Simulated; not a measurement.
# ReMgSr2O6, PBE +U with spin-orbit coupling: a self-consistent calculation at fixed positions

Program: an electronic-structure code (development build), plane waves with its own PAW datasets. The cell is a known structure type with other elements put in, at an estimated volume. It was generated, and needn't be a real material.

## Input

Lengths are in Å, energies in eV and positions fractional. Keys for the starting density, mixing and convergence are left out.

```yaml
crystal:
  lattice:
    - [0.0, 3.99290945, 3.99290945]
    - [3.99290945, 0.0, 3.99290945]
    - [3.99290945, 3.99290945, 0.0]
  atoms:
    - { symbol: Re, position: [0.0, 0.0, 0.0] }
    - { symbol: Mg, position: [0.5, 0.5, 0.5] }
    - { symbol: Sr, position: [0.25, 0.25, 0.25] }
    - { symbol: Sr, position: [0.75, 0.75, 0.75] }
    - { symbol: O, position: [0.762966143, 0.237033857, 0.237033857] }
    - { symbol: O, position: [0.237033857, 0.762966143, 0.762966143] }
    - { symbol: O, position: [0.237033857, 0.762966143, 0.237033857] }
    - { symbol: O, position: [0.762966143, 0.237033857, 0.762966143] }
    - { symbol: O, position: [0.237033857, 0.237033857, 0.762966143] }
    - { symbol: O, position: [0.762966143, 0.762966143, 0.237033857] }
kpoints:
  mp_grid: { grid: [4, 4, 4], shift: [0.0, 0.0, 0.0] }
magnetization:
  noncollinear: true
  spin_orbit: true
scf:
  occupations: { method: fermi_dirac }
hamiltonian:
  pseudopotentials: { kind: paw_fr }
  xc: pbe
  hubbard:
    projectors: all-electron-ortho-atomic
    sites: [{ species: Re, l: d, u_eff: 2.51 }]
basis:
  ecutwfc: 420
```

## Result

- Free energy: -23319.8078 eV per cell, -2331.9808 eV per atom (its zero depends on the PAW datasets)
- Energy extrapolated to zero smearing: -23319.7367 eV per cell
- Valence electrons: 81
- k-points at the start of the run: 8
- Spin: spinor wavefunctions, with every site's spin moment under 0.01 μB

Electrons near each atom are the smooth valence density's integral over a sphere (radii in Å: Re 1.40, Mg 1.40, Sr 1.40, O 0.95). The spheres may overlap, only waves up to 11 Å⁻¹ are summed, and the values aren't ionic charges.

| Atom | Electrons |
|---|---|
| Re 1 | 14.98 |
| Mg 2 | 9.57 |
| Sr 3 | 8.01 |
| Sr 4 | 8.01 |
| O 5 | 5.76 |
| O 6 | 5.76 |
| O 7 | 5.76 |
| O 8 | 5.76 |
| O 9 | 5.76 |
| O 10 | 5.76 |

Eigenvalues of the Hubbard occupation matrices (spin and orbital together):

- Re 1 5d: 0.40 0.40 0.42 0.42 0.42 0.42 0.57 0.57 0.57 0.57

Long-wave Fourier components of the smooth valence density, as its integral over the cell times exp(-iG·r), in electrons:

| h k l | d, Å | Re | Im |
|---|---|---|---|
| 0 0 1 | 4.611 | 5.39 | 0.00 |
| 0 1 0 | 4.611 | 5.39 | 0.00 |
| 1 0 0 | 4.611 | 5.39 | 0.00 |
| 1 1 1 | 4.611 | 5.39 | 0.00 |
| 0 1 1 | 3.993 | 16.3 | 0.00 |
| 1 0 1 | 3.993 | 16.3 | 0.00 |
| 1 1 0 | 3.993 | 16.3 | 0.00 |
| 0 1 -1 | 2.823 | 14.5 | 0.00 |
| 1 0 -1 | 2.823 | 14.5 | 0.00 |
| 1 1 2 | 2.823 | 14.5 | 0.00 |
| 1 2 1 | 2.823 | 14.5 | 0.00 |
| 1 -1 0 | 2.823 | 14.5 | 0.00 |
| 2 1 1 | 2.823 | 14.5 | 0.00 |
| 0 1 2 | 2.408 | -0.87 | 0.00 |

A later search on this cell and these settings reached a state 10 meV per atom lower, so the state above isn't the ground state.
